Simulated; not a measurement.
# FBr6LiCs2, a composed functional: a self-consistent calculation at fixed positions

Program: an electronic-structure code (development build), plane waves with its own PAW datasets. The cell is a known structure type with other elements put in, at an estimated volume. It was generated, and needn't be a real material.

## Input

Lengths are in Å, energies in eV and positions fractional. Keys for the starting density, mixing and convergence are left out.

```yaml
crystal:
  lattice:
    - [0.0, 7.735353, 0.0]
    - [7.735353, 0.0, 0.0]
    - [3.867676, 3.867676, -5.542045]
  atoms:
    - { symbol: F, position: [0.0, 0.0, 0.0] }
    - { symbol: Br, position: [0.2501, 0.2501, 0.4998] }
    - { symbol: Br, position: [0.7499, 0.7499, 0.5002] }
    - { symbol: Li, position: [0.5, 0.5, 0.0] }
    - { symbol: Br, position: [0.2507, 0.2507, 0.0] }
    - { symbol: Br, position: [0.2507, 0.7493, 0.0] }
    - { symbol: Br, position: [0.7493, 0.7493, 0.0] }
    - { symbol: Br, position: [0.7493, 0.2507, 0.0] }
    - { symbol: Cs, position: [0.75, 0.25, 0.5] }
    - { symbol: Cs, position: [0.25, 0.75, 0.5] }
kpoints:
  mp_grid: { grid: [3, 3, 3], shift: [0.0, 0.0, 0.0] }
magnetization:
  spin_polarized: false
scf:
  occupations: { method: fermi_dirac }
  lower_state_search: "off"
hamiltonian:
  pseudopotentials: { kind: paw }
  xc: { exchange: { rpw86: 0.27, pbe: 0.73 }, correlation: lda }
basis:
  ecutwfc: 420
```

## Result

- Free energy: -29525.4199 eV per cell, -2952.5420 eV per atom (its zero depends on the PAW datasets)
- Energy extrapolated to zero smearing: -29525.1674 eV per cell
- Valence electrons: 70
- k-points at the start of the run: 6
- Spin: not polarised

Electrons near each atom are the smooth valence density's integral over a sphere (radii in Å: F 0.96, Br 1.40, Li 1.40, Cs 1.40). The spheres may overlap, only waves up to 11 Å⁻¹ are summed, and the values aren't ionic charges.

| Atom | Electrons |
|---|---|
| F 1 | 6.48 |
| Br 2 | 5.91 |
| Br 3 | 5.91 |
| Li 4 | 2.54 |
| Br 5 | 5.91 |
| Br 6 | 5.91 |
| Br 7 | 5.91 |
| Br 8 | 5.91 |
| Cs 9 | 6.68 |
| Cs 10 | 6.68 |

Long-wave Fourier components of the smooth valence density, as its integral over the cell times exp(-iG·r), in electrons:

| h k l | d, Å | Re | Im |
|---|---|---|---|
| 0 1 1 | 6.343 | 4.08 | 0.00 |
| 1 0 1 | 6.343 | 4.08 | 0.00 |
| 0 1 0 | 6.343 | 4.08 | 0.00 |
| 1 0 0 | 6.343 | 4.08 | 0.00 |
| 0 0 1 | 5.542 | 7.32 | 0.00 |
| 1 1 1 | 5.470 | 7.35 | 0.00 |
| 1 -1 0 | 5.470 | 7.35 | 0.00 |
| 1 1 0 | 3.893 | 8.74 | 0.00 |
| 1 1 2 | 3.893 | 8.74 | 0.00 |
| 1 -1 1 | 3.893 | 8.74 | 0.00 |
| 1 -1 -1 | 3.893 | 8.74 | 0.00 |
| 0 2 1 | 3.868 | 8.73 | 0.00 |
| 2 0 1 | 3.868 | 8.73 | 0.00 |
| 1 0 2 | 3.334 | 3.80 | 0.00 |

This state isn't known to be the ground state.
